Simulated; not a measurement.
# RhGa2Li, PBE: a self-consistent calculation at fixed positions

Program: an electronic-structure code (development build), plane waves with its own PAW datasets. The cell is strained, with displaced atoms. It was generated, and needn't be a real material.

## Input

Lengths are in Å, energies in eV and positions fractional. Keys for the starting density, mixing and convergence are left out.

```yaml
crystal:
  lattice:
    - [0.008124, 2.911894, 2.91112]
    - [2.907766, -0.000561, 2.919805]
    - [2.913772, 2.926585, -0.006567]
  atoms:
    - { symbol: Rh, position: [0.012525, 0.978577, 0.988966] }
    - { symbol: Ga, position: [0.234583, 0.273654, 0.242069] }
    - { symbol: Ga, position: [0.75622, 0.75239, 0.751897] }
    - { symbol: Li, position: [0.50028, 0.491265, 0.504649] }
kpoints:
  mp_grid: { grid: [5, 5, 5], shift: [0.0, 0.5, 0.0] }
magnetization:
  spin_polarized: false
scf:
  occupations: { method: fermi_dirac }
  lower_state_search: "off"
hamiltonian:
  pseudopotentials: { kind: paw }
  xc: pbe
basis:
  ecutwfc: 420
```

## Result

- Free energy: -14175.3280 eV per cell, -3543.8320 eV per atom (its zero depends on the PAW datasets)
- Energy extrapolated to zero smearing: -14175.2998 eV per cell
- Valence electrons: 46
- k-points at the start of the run: 63
- Spin: not polarised

Electrons near each atom are the smooth valence density's integral over a sphere (radii in Å: Rh 1.40, Ga 1.40, Li 1.40). The spheres may overlap, only waves up to 11 Å⁻¹ are summed, and the values aren't ionic charges.

| Atom | Electrons |
|---|---|
| Rh 1 | 16.77 |
| Ga 2 | 12.45 |
| Ga 3 | 12.44 |
| Li 4 | 3.47 |

Long-wave Fourier components of the smooth valence density, as its integral over the cell times exp(-iG·r), in electrons:

| h k l | d, Å | Re | Im |
|---|---|---|---|
| 0 0 1 | 3.376 | 10.3 | 0.90 |
| 0 1 0 | 3.367 | 8.34 | 1.60 |
| 1 1 1 | 3.366 | 9.02 | 1.46 |
| 1 0 0 | 3.354 | 11.0 | -0.89 |
| 1 0 1 | 2.920 | -5.41 | -1.02 |
| 1 1 0 | 2.919 | -5.51 | 1.65 |
| 0 1 1 | 2.907 | -5.69 | 3.32 |
| 0 1 -1 | 2.070 | 22.5 | -0.84 |
| 1 1 2 | 2.065 | 22.4 | 1.12 |
| 1 2 1 | 2.060 | 22.2 | 0.25 |
| 1 0 -1 | 2.059 | 22.5 | -0.83 |
| 2 1 1 | 2.059 | 22.5 | 0.28 |
| 1 -1 0 | 2.055 | 22.1 | 0.01 |
| 1 0 2 | 1.764 | 2.34 | 0.28 |

This state isn't known to be the ground state.
